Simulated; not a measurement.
# AuF12Ca2Pb, r2SCAN: a self-consistent calculation at fixed positions

Program: an electronic-structure code (development build), plane waves with its own PAW datasets. The cell is a stack of two films. It was generated, and needn't be a real material.

## Input

Lengths are in Å, energies in eV and positions fractional. Keys for the starting density, mixing and convergence are left out.

```yaml
crystal:
  lattice:
    - [5.685307, 0.005676, 0.002036]
    - [2.847881, 5.24128, 0.001795]
    - [0.003633, 0.001506, 10.15378]
  atoms:
    - { symbol: Au, position: [0.430229, 0.998613, 0.403258] }
    - { symbol: F, position: [0.822804, 0.926463, 0.07332] }
    - { symbol: F, position: [0.865388, 0.781093, 0.362716] }
    - { symbol: F, position: [0.302423, 0.861128, 0.250551] }
    - { symbol: F, position: [0.48504, 0.206201, 0.305701] }
    - { symbol: F, position: [0.414432, 0.415907, 0.018379] }
    - { symbol: F, position: [0.948794, 0.295471, 0.131191] }
    - { symbol: Ca, position: [0.11666, 0.623537, 0.160829] }
    - { symbol: F, position: [0.379702, 0.400193, 0.762445] }
    - { symbol: F, position: [0.166186, 0.729206, 0.501983] }
    - { symbol: F, position: [0.730625, 0.730897, 0.515319] }
    - { symbol: F, position: [0.848194, 0.404488, 0.779705] }
    - { symbol: F, position: [0.921138, 0.880923, 0.741768] }
    - { symbol: F, position: [0.195282, 0.17346, 0.527338] }
    - { symbol: Ca, position: [0.681437, 0.250401, 0.904129] }
    - { symbol: Pb, position: [0.029347, 0.537828, 0.634738] }
kpoints:
  mp_grid: { grid: [4, 4, 2], shift: [0.0, 0.5, 0.5] }
magnetization:
  spin_polarized: false
scf:
  occupations: { method: methfessel_paxton, width: 0.2019 }
  lower_state_search: "off"
hamiltonian:
  pseudopotentials: { kind: paw }
  xc: r2scan
basis:
  ecutwfc: 500
```

## Result

- Free energy: -38439.3131 eV per cell, -2402.4571 eV per atom (its zero depends on the PAW datasets)
- Energy extrapolated to zero smearing: -38439.3073 eV per cell
- Valence electrons: 137
- k-points at the start of the run: 16
- Spin: not polarised

Electrons near each atom are the smooth valence density's integral over a sphere (radii in Å: Au 1.40, F 0.96, Ca 1.40, Pb 1.40). The spheres may overlap, only waves up to 11 Å⁻¹ are summed, and the values aren't ionic charges.

| Atom | Electrons |
|---|---|
| Au 1 | 18.72 |
| F 2 | 6.72 |
| F 3 | 6.66 |
| F 4 | 6.68 |
| F 5 | 6.81 |
| F 6 | 6.86 |
| F 7 | 6.55 |
| Ca 8 | 8.65 |
| F 9 | 6.71 |
| F 10 | 6.65 |
| F 11 | 6.83 |
| F 12 | 6.73 |
| F 13 | 6.69 |
| F 14 | 6.86 |
| Ca 15 | 9.24 |
| Pb 16 | 12.05 |

Long-wave Fourier components of the smooth valence density, as its integral over the cell times exp(-iG·r), in electrons:

| h k l | d, Å | Re | Im |
|---|---|---|---|
| 0 0 1 | 10.154 | -18.7 | -8.29 |
| 0 1 0 | 5.238 | 0.81 | 2.96 |
| 0 0 2 | 5.077 | 0.69 | 0.65 |
| 1 1 0 | 5.001 | -18.5 | 23.6 |
| 1 0 0 | 4.993 | 7.61 | -5.10 |
| 0 1 1 | 4.656 | -4.15 | -44.2 |
| 0 1 -1 | 4.655 | -24.8 | 3.77 |
| 1 1 1 | 4.488 | 28.8 | 19.8 |
| 1 1 -1 | 4.485 | 38.4 | 3.66 |
| 1 0 1 | 4.481 | -11.7 | 28.2 |
| 1 0 -1 | 4.480 | 13.5 | 1.96 |
| 0 1 2 | 3.646 | 14.1 | 24.5 |
| 0 1 -2 | 3.645 | -0.59 | -19.0 |
| 1 1 2 | 3.564 | -2.53 | -3.28 |

This state isn't known to be the ground state.
